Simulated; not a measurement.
# CsClAg5Se2, r2SCAN: a self-consistent calculation at fixed positions

Program: an electronic-structure code (development build), plane waves with its own PAW datasets. The cell is a known structure type with other elements put in, at an estimated volume. It was generated, and needn't be a real material.

## Input

Lengths are in Å, energies in eV and positions fractional. Keys for the starting density, mixing and convergence are left out.

```yaml
crystal:
  lattice:
    - [4.285687, 0.0, 0.0]
    - [0.0, 4.285687, 0.0]
    - [0.0, 0.0, 11.230662]
  atoms:
    - { symbol: Cs, position: [0.5, 0.5, 0.5] }
    - { symbol: Cl, position: [0.5, 0.5, 0.0] }
    - { symbol: Ag, position: [0.0, 0.0, 0.0] }
    - { symbol: Ag, position: [0.0, 0.5, 0.1962] }
    - { symbol: Ag, position: [0.5, 0.0, 0.1962] }
    - { symbol: Ag, position: [0.0, 0.5, 0.8038] }
    - { symbol: Ag, position: [0.5, 0.0, 0.8038] }
    - { symbol: Se, position: [0.0, 0.0, 0.32073] }
    - { symbol: Se, position: [0.0, 0.0, 0.67927] }
kpoints:
  mp_grid: { grid: [4, 4, 2], shift: [0.0, 0.0, 0.0] }
magnetization:
  spin_polarized: false
scf:
  occupations: { method: fermi_dirac, width: 0.0133 }
  lower_state_search: "off"
hamiltonian:
  pseudopotentials: { kind: paw }
  xc: r2scan
basis:
  ecutwfc: 500
```

## Result

- Free energy: -55748.6193 eV per cell, -6194.2910 eV per atom (its zero depends on the PAW datasets)
- Energy extrapolated to zero smearing: -55748.6193 eV per cell
- Valence electrons: 143
- k-points at the start of the run: 12
- Spin: not polarised

Electrons near each atom are the smooth valence density's integral over a sphere (radii in Å: Cs 1.40, Cl 1.28, Ag 1.40, Se 1.40). The spheres may overlap, only waves up to 11 Å⁻¹ are summed, and the values aren't ionic charges.

| Atom | Electrons |
|---|---|
| Cs 1 | 6.71 |
| Cl 2 | 6.15 |
| Ag 3 | 17.91 |
| Ag 4 | 18.08 |
| Ag 5 | 18.08 |
| Ag 6 | 18.08 |
| Ag 7 | 18.08 |
| Se 8 | 15.20 |
| Se 9 | 15.20 |

Long-wave Fourier components of the smooth valence density, as its integral over the cell times exp(-iG·r), in electrons:

| h k l | d, Å | Re | Im |
|---|---|---|---|
| 0 0 1 | 11.231 | 27.9 | 0.00 |
| 0 0 2 | 5.615 | -41.3 | 0.00 |
| 0 1 0 | 4.286 | 31.5 | 0.00 |
| 1 0 0 | 4.286 | 31.5 | 0.00 |
| 0 1 1 | 4.004 | 3.83 | 0.00 |
| 0 1 -1 | 4.004 | 3.83 | 0.00 |
| 1 0 1 | 4.004 | 3.83 | 0.00 |
| 1 0 -1 | 4.004 | 3.83 | 0.00 |
| 0 0 3 | 3.744 | -10.2 | 0.00 |
| 0 1 2 | 3.407 | -8.90 | 0.00 |
| 0 1 -2 | 3.407 | -8.90 | 0.00 |
| 1 0 2 | 3.407 | -8.90 | 0.00 |
| 1 0 -2 | 3.407 | -8.90 | 0.00 |
| 1 1 0 | 3.030 | -9.66 | 0.00 |

This state isn't known to be the ground state.
